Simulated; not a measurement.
# O2Sb3Ba4Mn4, r2SCAN: a self-consistent calculation at fixed positions

Program: an electronic-structure code (development build), plane waves with its own PAW datasets. The cell is a crystal's, with a point defect. It was generated, and needn't be a real material.

## Input

Lengths are in Å, energies in eV and positions fractional. Keys for the starting density, mixing and convergence are left out.

```yaml
crystal:
  lattice:
    - [4.740086, 0.019072, -0.022302]
    - [-2.353526, 4.15811, -0.008656]
    - [-0.094889, -0.097313, 20.35531]
  atoms:
    - { symbol: O, position: [0.315066, 0.652567, 0.745548] }
    - { symbol: O, position: [0.67346, 0.30095, 0.246558] }
    - { symbol: Sb, position: [0.656615, 0.35986, 0.888793] }
    - { symbol: Sb, position: [0.36145, 0.685445, 0.114048] }
    - { symbol: Sb, position: [0.635563, 0.300392, 0.621988] }
    - { symbol: Ba, position: [0.008791, 0.027681, 0.249379] }
    - { symbol: Ba, position: [0.998983, 0.002255, 0.744671] }
    - { symbol: Ba, position: [0.977452, 0.989596, 0.994207] }
    - { symbol: Ba, position: [0.023801, 0.024184, 0.502971] }
    - { symbol: Mn, position: [0.334227, 0.676013, 0.645599] }
    - { symbol: Mn, position: [0.670705, 0.319154, 0.149744] }
    - { symbol: Mn, position: [0.316593, 0.656419, 0.852487] }
    - { symbol: Mn, position: [0.678845, 0.342473, 0.351472] }
kpoints:
  mp_grid: { grid: [4, 4, 1], shift: [0.5, 0.0, 0.5] }
magnetization:
  spin_polarized: false
scf:
  occupations: { method: methfessel_paxton, width: 0.0911 }
  lower_state_search: "off"
hamiltonian:
  pseudopotentials: { kind: paw }
  xc: r2scan
total_charge: -1
basis:
  ecutwfc: 500
```

## Result

- Free energy: -60095.8776 eV per cell, -4622.7598 eV per atom (its zero depends on the PAW datasets)
- Energy extrapolated to zero smearing: -60095.8756 eV per cell
- Valence electrons: 158
- k-points at the start of the run: 8
- Spin: not polarised

Electrons near each atom are the smooth valence density's integral over a sphere (radii in Å: O 0.95, Sb 1.40, Ba 1.40, Mn 1.40). The spheres may overlap, only waves up to 11 Å⁻¹ are summed, and the values aren't ionic charges.

| Atom | Electrons |
|---|---|
| O 1 | 5.61 |
| O 2 | 5.64 |
| Sb 3 | 13.19 |
| Sb 4 | 13.15 |
| Sb 5 | 13.19 |
| Ba 6 | 7.40 |
| Ba 7 | 7.38 |
| Ba 8 | 7.36 |
| Ba 9 | 7.32 |
| Mn 10 | 14.29 |
| Mn 11 | 14.32 |
| Mn 12 | 14.12 |
| Mn 13 | 13.95 |

Long-wave Fourier components of the smooth valence density, as its integral over the cell times exp(-iG·r), in electrons:

| h k l | d, Å | Re | Im |
|---|---|---|---|
| 0 0 1 | 20.354 | 11.3 | 10.3 |
| 0 0 2 | 10.177 | -23.2 | -15.3 |
| 0 0 3 | 6.785 | -4.59 | 12.9 |
| 0 0 4 | 5.088 | -42.7 | 2.23 |
| 0 1 0 | 4.167 | -22.3 | -11.4 |
| 1 0 0 | 4.134 | -26.0 | 8.70 |
| 1 -1 0 | 4.106 | -25.6 | -8.12 |
| 0 1 -1 | 4.090 | 18.3 | 13.9 |
| 0 1 1 | 4.075 | -30.2 | 3.38 |
| 0 0 5 | 4.071 | -11.5 | -4.45 |
| 1 0 -1 | 4.062 | -30.7 | -0.52 |
| 1 0 1 | 4.042 | 21.8 | -7.60 |
| 1 -1 -1 | 4.028 | 17.5 | 7.77 |
| 1 -1 1 | 4.022 | -22.6 | 5.72 |

This state isn't known to be the ground state.
